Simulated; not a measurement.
# Br6Pr2, a composed functional: a self-consistent calculation at fixed positions

Program: an electronic-structure code (development build), plane waves with its own PAW datasets. The cell is disordered. It was generated, and needn't be a real material.

## Input

Lengths are in Å, energies in eV and positions fractional. Keys for the starting density, mixing and convergence are left out.

```yaml
crystal:
  lattice:
    - [6.18137, -0.082516, -0.080417]
    - [1.068242, 6.84536, -0.412618]
    - [-0.176031, -0.221041, 6.289695]
  atoms:
    - { symbol: Br, position: [0.061856, 0.614569, 0.034522] }
    - { symbol: Br, position: [0.341776, 0.303349, 0.228046] }
    - { symbol: Br, position: [0.016589, 0.682869, 0.585793] }
    - { symbol: Br, position: [0.313901, 0.305173, 0.761676] }
    - { symbol: Br, position: [0.116216, 0.009178, 0.951313] }
    - { symbol: Br, position: [0.655629, 0.986485, 0.84874] }
    - { symbol: Pr, position: [0.866821, 0.200682, 0.441542] }
    - { symbol: Pr, position: [0.494075, 0.764342, 0.357963] }
kpoints:
  mp_grid: { grid: [3, 3, 3], shift: [0.5, 0.0, 0.5] }
magnetization:
  spin_polarized: false
scf:
  occupations: { method: fermi_dirac }
  lower_state_search: "off"
hamiltonian:
  pseudopotentials: { kind: paw }
  xc: { exchange: rpbe, correlation: pbe }
basis:
  ecutwfc: 420
```

## Result

- Free energy: -30627.8279 eV per cell, -3828.4785 eV per atom (its zero depends on the PAW datasets)
- Energy extrapolated to zero smearing: -30627.1645 eV per cell
- Valence electrons: 68
- k-points at the start of the run: 14
- Spin: not polarised

Electrons near each atom are the smooth valence density's integral over a sphere (radii in Å: Br 1.40, Pr 1.40). The spheres may overlap, only waves up to 11 Å⁻¹ are summed, and the values aren't ionic charges.

| Atom | Electrons |
|---|---|
| Br 1 | 6.05 |
| Br 2 | 6.05 |
| Br 3 | 6.04 |
| Br 4 | 6.04 |
| Br 5 | 6.06 |
| Br 6 | 6.05 |
| Pr 7 | 10.26 |
| Pr 8 | 10.26 |

Long-wave Fourier components of the smooth valence density, as its integral over the cell times exp(-iG·r), in electrons:

| h k l | d, Å | Re | Im |
|---|---|---|---|
| 0 1 0 | 6.840 | 5.14 | -1.26 |
| 0 0 1 | 6.263 | -5.03 | -3.29 |
| 1 0 0 | 6.118 | 3.44 | -4.90 |
| 1 1 0 | 4.910 | -2.83 | 4.98 |
| 0 1 -1 | 4.851 | 0.54 | -3.15 |
| 1 0 -1 | 4.437 | 1.69 | -13.9 |
| 0 1 1 | 4.418 | 4.18 | 4.16 |
| 1 0 1 | 4.319 | 1.58 | -2.92 |
| 1 -1 0 | 4.276 | -1.35 | 9.32 |
| 1 1 -1 | 4.043 | 3.54 | 12.0 |
| 1 1 1 | 3.708 | -14.6 | 2.97 |
| 1 -1 1 | 3.599 | 10.5 | -7.52 |
| 1 -1 -1 | 3.468 | -1.71 | -9.89 |
| 0 2 0 | 3.420 | -12.4 | -4.21 |

This state isn't known to be the ground state.
